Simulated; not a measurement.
# Lu4Au4Sn2, RPBE: a self-consistent calculation at fixed positions

Program: an electronic-structure code (development build), plane waves with its own PAW datasets. The cell is a known structure type with other elements put in, then strained and with its atoms displaced. It was generated, and needn't be a real material.

## Input

Lengths are in Å, energies in eV and positions fractional. Keys for the starting density, mixing and convergence are left out.

```yaml
crystal:
  lattice:
    - [7.988123, 0.209442, 0.10727]
    - [0.209442, 7.952334, -0.166563]
    - [0.051051, -0.07927, 3.682135]
  atoms:
    - { symbol: Lu, position: [0.174996, 0.686324, 0.501291] }
    - { symbol: Lu, position: [0.360858, 0.175121, 0.534166] }
    - { symbol: Lu, position: [0.818445, 0.332589, 0.548113] }
    - { symbol: Lu, position: [0.688939, 0.826267, 0.529107] }
    - { symbol: Au, position: [0.610487, 0.156571, 0.979328] }
    - { symbol: Au, position: [0.890956, 0.635335, 0.924506] }
    - { symbol: Au, position: [0.389716, 0.864703, 0.910323] }
    - { symbol: Au, position: [0.095074, 0.385267, 0.022303] }
    - { symbol: Sn, position: [0.021853, 0.99757, 0.933321] }
    - { symbol: Sn, position: [0.46908, 0.505026, 0.96315] }
kpoints:
  mp_grid: { grid: [3, 3, 5], shift: [0.0, 0.0, 0.0] }
magnetization:
  spin_polarized: false
scf:
  occupations: { method: gaussian, width: 0.0167 }
  lower_state_search: "off"
hamiltonian:
  pseudopotentials: { kind: paw }
  xc: rpbe
basis:
  ecutwfc: 420
```

## Result

- Free energy: -123704.2297 eV per cell, -12370.4230 eV per atom (its zero depends on the PAW datasets)
- Energy extrapolated to zero smearing: -123704.2291 eV per cell
- Valence electrons: 204
- k-points at the start of the run: 23
- Spin: not polarised

Electrons near each atom are the smooth valence density's integral over a sphere (radii in Å: Lu 1.40, Au 1.40, Sn 1.40). The spheres may overlap, only waves up to 11 Å⁻¹ are summed, and the values aren't ionic charges.

| Atom | Electrons |
|---|---|
| Lu 1 | 22.89 |
| Lu 2 | 22.90 |
| Lu 3 | 22.84 |
| Lu 4 | 22.85 |
| Au 5 | 18.04 |
| Au 6 | 18.09 |
| Au 7 | 17.99 |
| Au 8 | 17.97 |
| Sn 9 | 12.18 |
| Sn 10 | 12.21 |

Long-wave Fourier components of the smooth valence density, as its integral over the cell times exp(-iG·r), in electrons:

| h k l | d, Å | Re | Im |
|---|---|---|---|
| 1 0 0 | 7.977 | -2.17 | 1.20 |
| 0 1 0 | 7.938 | -2.79 | 1.92 |
| 1 1 0 | 5.784 | -24.4 | 7.08 |
| 1 -1 0 | 5.482 | -34.3 | -8.75 |
| 2 0 0 | 3.989 | -9.72 | 6.51 |
| 0 2 0 | 3.969 | -33.9 | 3.69 |
| 0 0 1 | 3.679 | -5.89 | 33.0 |
| 2 1 0 | 3.643 | 15.8 | -12.5 |
| 1 2 0 | 3.632 | -13.6 | -0.47 |
| 2 -1 0 | 3.490 | -14.8 | 6.81 |
| 1 -2 0 | 3.480 | 26.8 | -11.2 |
| 0 1 -1 | 3.394 | 0.42 | -8.73 |
| 1 0 1 | 3.378 | -2.04 | -7.37 |
| 1 0 -1 | 3.304 | 8.79 | -0.66 |

This state isn't known to be the ground state.
